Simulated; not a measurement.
# Eu8Ge4, a composed functional: a self-consistent calculation at fixed positions

Program: an electronic-structure code (development build), plane waves with its own PAW datasets. The cell is a known structure type with other elements put in, then strained and with its atoms displaced. It was generated, and needn't be a real material.

## Input

Lengths are in Å, energies in eV and positions fractional. Keys for the starting density, mixing and convergence are left out.

```yaml
crystal:
  lattice:
    - [7.544756, -0.113695, -0.1026]
    - [-0.078012, 5.252533, 0.062215]
    - [-0.13076, 0.115558, 9.924975]
  atoms:
    - { symbol: Eu, position: [0.845462, 0.268203, 0.069307] }
    - { symbol: Eu, position: [0.669098, 0.744345, 0.561668] }
    - { symbol: Eu, position: [0.317071, 0.243011, 0.398411] }
    - { symbol: Eu, position: [0.13905, 0.747967, 0.904867] }
    - { symbol: Eu, position: [0.87915, 0.275087, 0.655887] }
    - { symbol: Eu, position: [0.520236, 0.745123, 0.162715] }
    - { symbol: Eu, position: [0.467088, 0.278283, 0.840368] }
    - { symbol: Eu, position: [0.06477, 0.795331, 0.312635] }
    - { symbol: Ge, position: [0.210219, 0.291417, 0.095574] }
    - { symbol: Ge, position: [0.26592, 0.78357, 0.601748] }
    - { symbol: Ge, position: [0.694866, 0.24518, 0.372749] }
    - { symbol: Ge, position: [0.710729, 0.751331, 0.890926] }
kpoints:
  mp_grid: { grid: [3, 4, 2], shift: [0.0, 0.0, 0.0] }
magnetization:
  spin_polarized: false
scf:
  occupations: { method: fermi_dirac }
  lower_state_search: "off"
hamiltonian:
  pseudopotentials: { kind: paw }
  xc: { exchange: { b88: 0.1, slater: 0.9 }, correlation: vwn5 }
basis:
  ecutwfc: 420
```

## Result

- Free energy: -85640.5762 eV per cell, -7136.7147 eV per atom (its zero depends on the PAW datasets)
- Energy extrapolated to zero smearing: -85637.1762 eV per cell
- Valence electrons: 192
- k-points at the start of the run: 14
- Spin: not polarised

Electrons near each atom are the smooth valence density's integral over a sphere (radii in Å: Eu 1.40, Ge 1.40). The spheres may overlap, only waves up to 11 Å⁻¹ are summed, and the values aren't ionic charges.

| Atom | Electrons |
|---|---|
| Eu 1 | 14.78 |
| Eu 2 | 14.80 |
| Eu 3 | 14.81 |
| Eu 4 | 14.74 |
| Eu 5 | 14.77 |
| Eu 6 | 14.71 |
| Eu 7 | 14.72 |
| Eu 8 | 14.75 |
| Ge 9 | 12.93 |
| Ge 10 | 12.74 |
| Ge 11 | 12.85 |
| Ge 12 | 12.84 |

Long-wave Fourier components of the smooth valence density, as its integral over the cell times exp(-iG·r), in electrons:

| h k l | d, Å | Re | Im |
|---|---|---|---|
| 0 0 1 | 9.920 | 3.27 | -3.59 |
| 1 0 0 | 7.540 | -6.01 | 2.86 |
| 1 0 -1 | 6.080 | 14.1 | -0.20 |
| 1 0 1 | 5.929 | -4.86 | -4.20 |
| 0 1 0 | 5.250 | -2.89 | 0.03 |
| 0 0 2 | 4.960 | 10.7 | 4.02 |
| 0 1 1 | 4.685 | -19.0 | -5.29 |
| 0 1 -1 | 4.597 | 3.07 | 2.01 |
| 1 -1 0 | 4.369 | -4.45 | -2.39 |
| 1 1 0 | 4.250 | 8.95 | -4.45 |
| 1 0 -2 | 4.195 | -5.44 | 9.84 |
| 1 0 2 | 4.095 | 7.55 | -4.43 |
| 1 -1 -1 | 4.050 | 3.31 | 14.2 |
| 1 -1 1 | 3.949 | 10.0 | 3.96 |

This state isn't known to be the ground state.
